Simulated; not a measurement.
# S2Ag2Cu2, a composed functional: a self-consistent calculation at fixed positions

Program: an electronic-structure code (development build), plane waves with its own PAW datasets. The cell is strained, with displaced atoms. It was generated, and needn't be a real material.

## Input

Lengths are in Å, energies in eV and positions fractional. Keys for the starting density, mixing and convergence are left out.

```yaml
crystal:
  lattice:
    - [1.990064, 3.190938, 0.003194]
    - [2.017153, -3.207452, 0.002463]
    - [-0.011133, -0.000877, -7.785745]
  atoms:
    - { symbol: S, position: [0.793032, 0.261196, 0.747469] }
    - { symbol: S, position: [0.246168, 0.787491, 0.257574] }
    - { symbol: Ag, position: [0.945337, 0.962076, 0.975689] }
    - { symbol: Ag, position: [0.000375, 0.98199, 0.493474] }
    - { symbol: Cu, position: [0.45068, 0.552757, 0.76888], spin: 1.0 }
    - { symbol: Cu, position: [0.463165, 0.394972, 0.254626], spin: 1.0 }
kpoints:
  mp_grid: { grid: [3, 3, 1], shift: [0, 0, 0] }
magnetization:
  spin_polarized: true
scf:
  occupations: { method: fermi_dirac }
hamiltonian:
  pseudopotentials: { kind: paw }
  xc:
    exchange: pbe
    correlation: pbe
    exx: { coeff: 0.44, omega: 0.112 }
basis:
  ecutwfc: 420
```

## Result

The hybrid ran on the mesh above. Its free energy and density were then corrected to a 5×5×3 mesh, by adding the change that a PBE run showed between the two meshes.

- Free energy: -30246.3874 eV per cell, -5041.0646 eV per atom (its zero depends on the PAW datasets)
- Valence electrons: 88
- k-points at the start of the run: 5
- Spin: collinear, with every site's spin moment under 0.01 μB

Electrons near each atom are the smooth valence density's integral over a sphere (radii in Å: S 1.32, Ag 1.40, Cu 1.40). The spheres may overlap, only waves up to 11 Å⁻¹ are summed, and the values aren't ionic charges.

| Atom | Electrons |
|---|---|
| S 1 | 5.79 |
| S 2 | 5.88 |
| Ag 3 | 18.16 |
| Ag 4 | 18.16 |
| Cu 5 | 19.12 |
| Cu 6 | 19.21 |

Long-wave Fourier components of the smooth valence density, as the integral over the cell of the density times exp(-iG·r), in electrons:

| h k l | d, Å | Re | Im |
|---|---|---|---|
| 0 0 1 | 7.786 | 1.08 | 1.84 |
| 0 0 2 | 3.893 | -10.5 | 10.6 |
| 0 1 0 | 3.409 | 0.84 | 0.26 |
| 1 0 0 | 3.383 | -2.07 | -3.77 |
| 1 -1 0 | 3.199 | 46.3 | 2.46 |
| 0 1 -1 | 3.125 | 7.00 | 4.04 |
| 0 1 1 | 3.120 | -10.6 | 0.61 |
| 1 0 -1 | 3.106 | 2.91 | 1.64 |
| 1 0 1 | 3.100 | -7.24 | 6.41 |
| 1 -1 -1 | 2.959 | 17.1 | 4.27 |
| 1 -1 1 | 2.959 | -15.0 | 3.74 |
| 0 0 3 | 2.595 | -4.32 | 4.41 |
| 0 1 -2 | 2.567 | 46.0 | 7.23 |
| 0 1 2 | 2.562 | 42.6 | 8.41 |

This state isn't known to be the ground state.
